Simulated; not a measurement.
# Sn4Hf4, r2SCAN: a self-consistent calculation at fixed positions

Program: an electronic-structure code (development build), plane waves with its own PAW datasets. The cell is strained, with displaced atoms. It was generated, and needn't be a real material.

## Input

Lengths are in Å, energies in eV and positions fractional. Keys for the starting density, mixing and convergence are left out.

```yaml
crystal:
  lattice:
    - [5.370498, 0.023542, 0.00716]
    - [0.023542, 5.620065, 0.014843]
    - [0.00716, 0.014843, 5.481658]
  atoms:
    - { symbol: Sn, position: [0.943055, 0.833378, 0.799423] }
    - { symbol: Sn, position: [0.680539, 0.121956, 0.32716] }
    - { symbol: Sn, position: [0.39444, 0.595092, 0.167761] }
    - { symbol: Sn, position: [0.191857, 0.34557, 0.695046] }
    - { symbol: Hf, position: [0.149582, 0.09037, 0.108931] }
    - { symbol: Hf, position: [0.388922, 0.784945, 0.6843] }
    - { symbol: Hf, position: [0.684566, 0.28909, 0.869952] }
    - { symbol: Hf, position: [0.855181, 0.660907, 0.351133] }
kpoints:
  mp_grid: { grid: [4, 3, 4], shift: [0.0, 0.5, 0.0] }
magnetization:
  spin_polarized: false
scf:
  occupations: { method: fermi_dirac, width: 0.1479 }
  lower_state_search: "off"
hamiltonian:
  pseudopotentials: { kind: paw }
  xc: r2scan
basis:
  ecutwfc: 500
```

## Result

- Free energy: -87085.1202 eV per cell, -10885.6400 eV per atom (its zero depends on the PAW datasets)
- Energy extrapolated to zero smearing: -87084.9106 eV per cell
- Valence electrons: 160
- k-points at the start of the run: 26
- Spin: not polarised

Electrons near each atom are the smooth valence density's integral over a sphere (radii in Å: Sn 1.40, Hf 1.40). The spheres may overlap, only waves up to 11 Å⁻¹ are summed, and the values aren't ionic charges.

| Atom | Electrons |
|---|---|
| Sn 1 | 12.85 |
| Sn 2 | 12.58 |
| Sn 3 | 12.57 |
| Sn 4 | 12.59 |
| Hf 5 | 24.24 |
| Hf 6 | 24.20 |
| Hf 7 | 24.11 |
| Hf 8 | 24.09 |

Long-wave Fourier components of the smooth valence density, as the integral over the cell of the density times exp(-iG·r), in electrons:

| h k l | d, Å | Re | Im |
|---|---|---|---|
| 0 1 0 | 5.620 | 4.58 | 6.15 |
| 0 0 1 | 5.482 | 10.5 | 6.36 |
| 1 0 0 | 5.370 | 1.82 | 2.37 |
| 0 1 1 | 3.934 | 12.0 | -30.1 |
| 0 1 -1 | 3.914 | 9.15 | -27.1 |
| 1 1 0 | 3.899 | 15.6 | -10.5 |
| 1 -1 0 | 3.866 | 0.84 | -11.4 |
| 1 0 1 | 3.841 | 11.3 | -21.9 |
| 1 0 -1 | 3.831 | -6.61 | 7.51 |
| 1 1 1 | 3.186 | 27.0 | 9.57 |
| 1 1 -1 | 3.169 | 26.2 | -26.0 |
| 1 -1 -1 | 3.162 | 21.9 | 15.0 |
| 1 -1 1 | 3.157 | -0.68 | -31.6 |
| 0 2 0 | 2.810 | -33.5 | -16.1 |

This state isn't known to be the ground state.
